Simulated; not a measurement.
# La8, r2SCAN: a self-consistent calculation at fixed positions

Program: an electronic-structure code (development build), plane waves with its own PAW datasets. The cell is strained, with displaced atoms. It was generated, and needn't be a real material.

## Input

Lengths are in Å, energies in eV and positions fractional. Keys for the starting density, mixing and convergence are left out.

```yaml
crystal:
  lattice:
    - [-2.584337, 5.170798, 2.600145]
    - [5.197936, 0.016003, 5.197546]
    - [5.232178, 5.211669, -0.018238]
  atoms:
    - { symbol: La, position: [0.002634, 0.988323, 0.02378] }
    - { symbol: La, position: [0.012111, 0.997248, 0.464793] }
    - { symbol: La, position: [0.02736, 0.516552, 0.982945] }
    - { symbol: La, position: [0.996285, 0.507488, 0.488408] }
    - { symbol: La, position: [0.524917, 0.761458, 0.972498] }
    - { symbol: La, position: [0.464025, 0.763834, 0.481866] }
    - { symbol: La, position: [0.50728, 0.29019, 0.00371] }
    - { symbol: La, position: [0.483848, 0.248548, 0.491445] }
kpoints:
  mp_grid: { grid: [3, 3, 3], shift: [0.5, 0.5, 0.0] }
magnetization:
  spin_polarized: false
scf:
  occupations: { method: fermi_dirac }
  lower_state_search: "off"
hamiltonian:
  pseudopotentials: { kind: paw }
  xc: r2scan
basis:
  ecutwfc: 500
```

## Result

- Free energy: -50117.3395 eV per cell, -6264.6674 eV per atom (its zero depends on the PAW datasets)
- Energy extrapolated to zero smearing: -50117.1464 eV per cell
- Valence electrons: 88
- k-points at the start of the run: 14
- Spin: not polarised

Electrons near each atom are the smooth valence density's integral over a sphere (radii in Å: La 1.40). The spheres may overlap, only waves up to 11 Å⁻¹ are summed, and the values aren't ionic charges.

| Atom | Electrons |
|---|---|
| La 1 | 8.29 |
| La 2 | 8.34 |
| La 3 | 8.31 |
| La 4 | 8.29 |
| La 5 | 8.30 |
| La 6 | 8.33 |
| La 7 | 8.32 |
| La 8 | 8.28 |

Long-wave Fourier components of the smooth valence density, as its integral over the cell times exp(-iG·r), in electrons:

| h k l | d, Å | Re | Im |
|---|---|---|---|
| 0 1 1 | 6.286 | -3.31 | -2.24 |
| 0 1 0 | 6.272 | -0.66 | 2.29 |
| 0 0 1 | 6.038 | 0.03 | -2.98 |
| 1 0 0 | 5.987 | 0.22 | -3.05 |
| 1 0 1 | 5.187 | -0.53 | 0.54 |
| 1 1 1 | 4.767 | 1.36 | -0.73 |
| 1 -1 0 | 4.748 | 0.52 | -1.51 |
| 1 1 0 | 4.007 | 0.82 | 1.68 |
| 1 -1 -1 | 4.003 | 4.21 | 3.31 |
| 1 0 -1 | 3.689 | 0.21 | 3.73 |
| 0 2 1 | 3.675 | 0.86 | 0.78 |
| 0 1 2 | 3.534 | -3.59 | 0.11 |
| 0 1 -1 | 3.527 | -0.69 | 2.63 |
| 1 1 2 | 3.522 | 2.51 | 0.30 |

This state isn't known to be the ground state.
